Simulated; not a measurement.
# CdSi2Te4, r2SCAN: a self-consistent calculation at fixed positions

Program: an electronic-structure code (development build), plane waves with its own PAW datasets. The cell is a known structure type with other elements put in, then strained and with its atoms displaced. It was generated, and needn't be a real material.

## Input

Lengths are in Å, energies in eV and positions fractional. Keys for the starting density, mixing and convergence are left out.

```yaml
crystal:
  lattice:
    - [-0.033136, 6.04925, 0.046202]
    - [6.185775, -0.033136, 0.019679]
    - [3.057247, 2.963281, -5.894204]
  atoms:
    - { symbol: Cd, position: [0.981789, 0.966139, 0.065699] }
    - { symbol: Si, position: [0.811026, 0.269544, 0.474936] }
    - { symbol: Si, position: [0.477335, 0.535873, 0.987851] }
    - { symbol: Te, position: [0.390578, 0.46983, 0.703997] }
    - { symbol: Te, position: [0.613459, 0.126376, 0.287771] }
    - { symbol: Te, position: [0.931827, 0.889548, 0.680445] }
    - { symbol: Te, position: [0.152001, 0.604704, 0.275255] }
kpoints:
  mp_grid: { grid: [4, 4, 3], shift: [0.0, 0.5, 0.0] }
magnetization:
  spin_polarized: false
scf:
  occupations: { method: fermi_dirac }
  lower_state_search: "off"
hamiltonian:
  pseudopotentials: { kind: paw }
  xc: r2scan
basis:
  ecutwfc: 500
```

## Result

- Free energy: -37524.0674 eV per cell, -5360.5811 eV per atom (its zero depends on the PAW datasets)
- Energy extrapolated to zero smearing: -37524.0086 eV per cell
- Valence electrons: 92
- k-points at the start of the run: 24
- Spin: not polarised

Electrons near each atom are the smooth valence density's integral over a sphere (radii in Å: Cd 1.40, Si 1.40, Te 1.40). The spheres may overlap, only waves up to 11 Å⁻¹ are summed, and the values aren't ionic charges.

| Atom | Electrons |
|---|---|
| Cd 1 | 18.73 |
| Si 2 | 3.38 |
| Si 3 | 3.20 |
| Te 4 | 14.09 |
| Te 5 | 14.15 |
| Te 6 | 14.10 |
| Te 7 | 14.35 |

Long-wave Fourier components of the smooth valence density, as its integral over the cell times exp(-iG·r), in electrons:

| h k l | d, Å | Re | Im |
|---|---|---|---|
| 0 0 1 | 5.926 | 1.21 | -8.46 |
| 0 1 0 | 5.498 | 10.1 | 6.25 |
| 0 1 1 | 5.469 | 6.65 | -4.37 |
| 1 0 0 | 5.421 | 15.1 | -0.98 |
| 1 0 1 | 5.355 | 13.3 | -5.15 |
| 1 -1 0 | 4.348 | 14.7 | 4.87 |
| 1 1 1 | 4.301 | 16.7 | -0.25 |
| 1 -1 -1 | 3.517 | 14.0 | -34.7 |
| 1 1 0 | 3.507 | 27.9 | 42.8 |
| 1 -1 1 | 3.495 | 12.6 | 31.2 |
| 1 1 2 | 3.456 | 10.9 | -46.8 |
| 0 1 -1 | 3.340 | 14.8 | 9.97 |
| 1 0 -1 | 3.331 | 8.98 | 3.34 |
| 0 1 2 | 3.320 | 20.6 | -11.1 |

This state isn't known to be the ground state.
